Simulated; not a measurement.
# Cl2, a composed functional: a self-consistent calculation at fixed positions

Program: an electronic-structure code (development build), plane waves with its own PAW datasets. The system is an isolated atom, molecule or cluster in a periodic box.

## Input

Lengths are in Å, energies in eV and positions fractional. Keys for the starting density, mixing and convergence are left out.

```yaml
crystal:
  lattice:
    - [9.766281, 0.0, 0.0]
    - [0.0, 11.302754, 0.0]
    - [0.0, 0.0, 10.068714]
  atoms:
    - { symbol: Cl, position: [0.426562, 0.978091, 0.432283] }
    - { symbol: Cl, position: [0.311249, 0.855118, 0.483257] }
kpoints:
  mp_grid: { grid: [1, 1, 1], shift: [0.0, 0.0, 0.0] }
magnetization:
  spin_polarized: false
scf:
  occupations: { method: methfessel_paxton, width: 0.0517 }
  lower_state_search: "off"
hamiltonian:
  pseudopotentials: { kind: paw }
  xc: { exchange: { rpw86: 0.21, pbe: 0.79 }, correlation: lyp }
basis:
  ecutwfc: 420
```

## Result

- Free energy: -2167.5539 eV per cell, -1083.7769 eV per atom (its zero depends on the PAW datasets)
- Energy extrapolated to zero smearing: -2167.5539 eV per cell
- Valence electrons: 14
- k-points at the start of the run: 1
- Spin: not polarised

Electrons near each atom are the smooth valence density's integral over a sphere (radii in Å: Cl 1.28). The spheres may overlap, only waves up to 11 Å⁻¹ are summed, and the values aren't ionic charges.

| Atom | Electrons |
|---|---|
| Cl 1 | 6.40 |
| Cl 2 | 6.40 |

Long-wave Fourier components of the smooth valence density, as its integral over the cell times exp(-iG·r), in electrons:

| h k l | d, Å | Re | Im |
|---|---|---|---|
| 0 1 0 | 11.303 | 10.7 | 6.16 |
| 0 0 1 | 10.069 | -12.5 | -3.39 |
| 1 0 0 | 9.766 | -8.29 | -8.95 |
| 0 1 1 | 7.518 | -8.51 | -8.57 |
| 0 1 -1 | 7.518 | -10.3 | -2.72 |
| 1 1 0 | 7.390 | -2.02 | -8.89 |
| 1 -1 0 | 7.390 | -11.8 | -3.64 |
| 1 0 1 | 7.010 | 5.52 | 10.6 |
| 1 0 -1 | 7.010 | 8.99 | 5.62 |
| 1 1 1 | 5.957 | -0.41 | 9.65 |
| 1 1 -1 | 5.957 | 3.37 | 6.34 |
| 1 -1 1 | 5.957 | 9.57 | 6.07 |
| 1 -1 -1 | 5.957 | 11.4 | 0.39 |
| 0 2 0 | 5.651 | 4.08 | 7.09 |

This state isn't known to be the ground state.
